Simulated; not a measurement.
# LaTe2, PBE: a self-consistent calculation at fixed positions

Program: an electronic-structure code (development build), plane waves with its own PAW datasets. The cell is a crystal's, with a point defect. It was generated, and needn't be a real material.

## Input

Lengths are in Å, energies in eV and positions fractional. Keys for the starting density, mixing and convergence are left out.

```yaml
crystal:
  lattice:
    - [-3.554245, 6.623073, 3.419038]
    - [3.177283, -0.127388, 3.296851]
    - [3.207257, 3.216723, -0.157361]
  atoms:
    - { symbol: La, position: [0.471172, 0.501995, 0.151829] }
    - { symbol: Te, position: [0.210063, 0.738419, 0.48792] }
    - { symbol: Te, position: [0.75468, 0.281641, 0.502566] }
kpoints:
  mp_grid: { grid: [3, 5, 5], shift: [0.5, 0.0, 0.0] }
magnetization:
  spin_polarized: false
scf:
  occupations: { method: fermi_dirac }
  lower_state_search: "off"
hamiltonian:
  pseudopotentials: { kind: paw }
  xc: pbe
basis:
  ecutwfc: 420
```

## Result

- Free energy: -20212.0145 eV per cell, -6737.3382 eV per atom (its zero depends on the PAW datasets)
- Energy extrapolated to zero smearing: -20211.9390 eV per cell
- Valence electrons: 43
- k-points at the start of the run: 38
- Spin: not polarised

Electrons near each atom are the smooth valence density's integral over a sphere (radii in Å: La 1.40, Te 1.40). The spheres may overlap, only waves up to 11 Å⁻¹ are summed, and the values aren't ionic charges.

| Atom | Electrons |
|---|---|
| La 1 | 8.16 |
| Te 2 | 14.09 |
| Te 3 | 13.99 |

Long-wave Fourier components of the smooth valence density, as its integral over the cell times exp(-iG·r), in electrons:

| h k l | d, Å | Re | Im |
|---|---|---|---|
| 1 0 0 | 7.900 | -4.87 | -1.21 |
| 0 1 0 | 4.053 | -9.06 | 0.29 |
| 1 0 1 | 3.982 | -8.33 | 3.58 |
| 2 0 0 | 3.950 | -16.2 | -2.80 |
| 0 0 1 | 3.896 | -19.5 | -5.38 |
| 1 -1 0 | 3.856 | -16.8 | -2.83 |
| 0 1 1 | 3.840 | 1.02 | 4.51 |
| 1 1 1 | 3.661 | -17.0 | -5.42 |
| 1 1 0 | 3.399 | 24.8 | 1.77 |
| 2 0 1 | 3.292 | 22.4 | 2.29 |
| 1 -1 -1 | 3.278 | 21.8 | 6.96 |
| 1 0 -1 | 3.150 | -3.45 | -4.09 |
| 2 -1 0 | 3.076 | -6.27 | -2.19 |
| 2 1 1 | 2.969 | -11.3 | 0.79 |

This state isn't known to be the ground state.
